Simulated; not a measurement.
# CoPt2W, r2SCAN: a self-consistent calculation at fixed positions

Program: an electronic-structure code (development build), plane waves with its own PAW datasets. The cell is a known structure type with other elements put in, at an estimated volume. It was generated, and needn't be a real material.

## Input

Lengths are in Å, energies in eV and positions fractional. Keys for the starting density, mixing and convergence are left out.

```yaml
crystal:
  lattice:
    - [3.961681, 0.0, 0.0]
    - [0.0, 3.961681, 0.0]
    - [0.0, 0.0, 3.885953]
  atoms:
    - { symbol: Co, position: [0.5, 0.5, 0.0] }
    - { symbol: Pt, position: [0.0, 0.5, 0.5] }
    - { symbol: Pt, position: [0.5, 0.0, 0.5] }
    - { symbol: W, position: [0.0, 0.0, 0.0] }
kpoints:
  mp_grid: { grid: [5, 5, 5], shift: [0.5, 0.5, 0.0] }
magnetization:
  spin_polarized: false
scf:
  occupations: { method: fermi_dirac }
  lower_state_search: "off"
hamiltonian:
  pseudopotentials: { kind: paw }
  xc: r2scan
basis:
  ecutwfc: 500
```

## Result

- Free energy: -40601.9417 eV per cell, -10150.4854 eV per atom (its zero depends on the PAW datasets)
- Energy extrapolated to zero smearing: -40601.8473 eV per cell
- Valence electrons: 67
- k-points at the start of the run: 18
- Spin: not polarised

Electrons near each atom are the smooth valence density's integral over a sphere (radii in Å: Co 1.39, Pt 1.40, W 1.40). The spheres may overlap, only waves up to 11 Å⁻¹ are summed, and the values aren't ionic charges.

| Atom | Electrons |
|---|---|
| Co 1 | 16.63 |
| Pt 2 | 17.12 |
| Pt 3 | 17.12 |
| W 4 | 12.23 |

Long-wave Fourier components of the smooth valence density, as its integral over the cell times exp(-iG·r), in electrons:

| h k l | d, Å | Re | Im |
|---|---|---|---|
| 0 1 0 | 3.962 | -4.81 | 0.00 |
| 1 0 0 | 3.962 | -4.81 | 0.00 |
| 0 0 1 | 3.886 | -2.99 | 0.00 |
| 1 1 0 | 2.801 | -1.47 | 0.00 |
| 1 -1 0 | 2.801 | -1.47 | 0.00 |
| 0 1 1 | 2.774 | -5.49 | 0.00 |
| 0 1 -1 | 2.774 | -5.49 | 0.00 |
| 1 0 1 | 2.774 | -5.49 | 0.00 |
| 1 0 -1 | 2.774 | -5.49 | 0.00 |
| 1 1 1 | 2.272 | 31.0 | 0.00 |
| 1 1 -1 | 2.272 | 31.0 | 0.00 |
| 1 -1 1 | 2.272 | 31.0 | 0.00 |
| 1 -1 -1 | 2.272 | 31.0 | 0.00 |
| 0 2 0 | 1.981 | 25.7 | 0.00 |

This state isn't known to be the ground state.
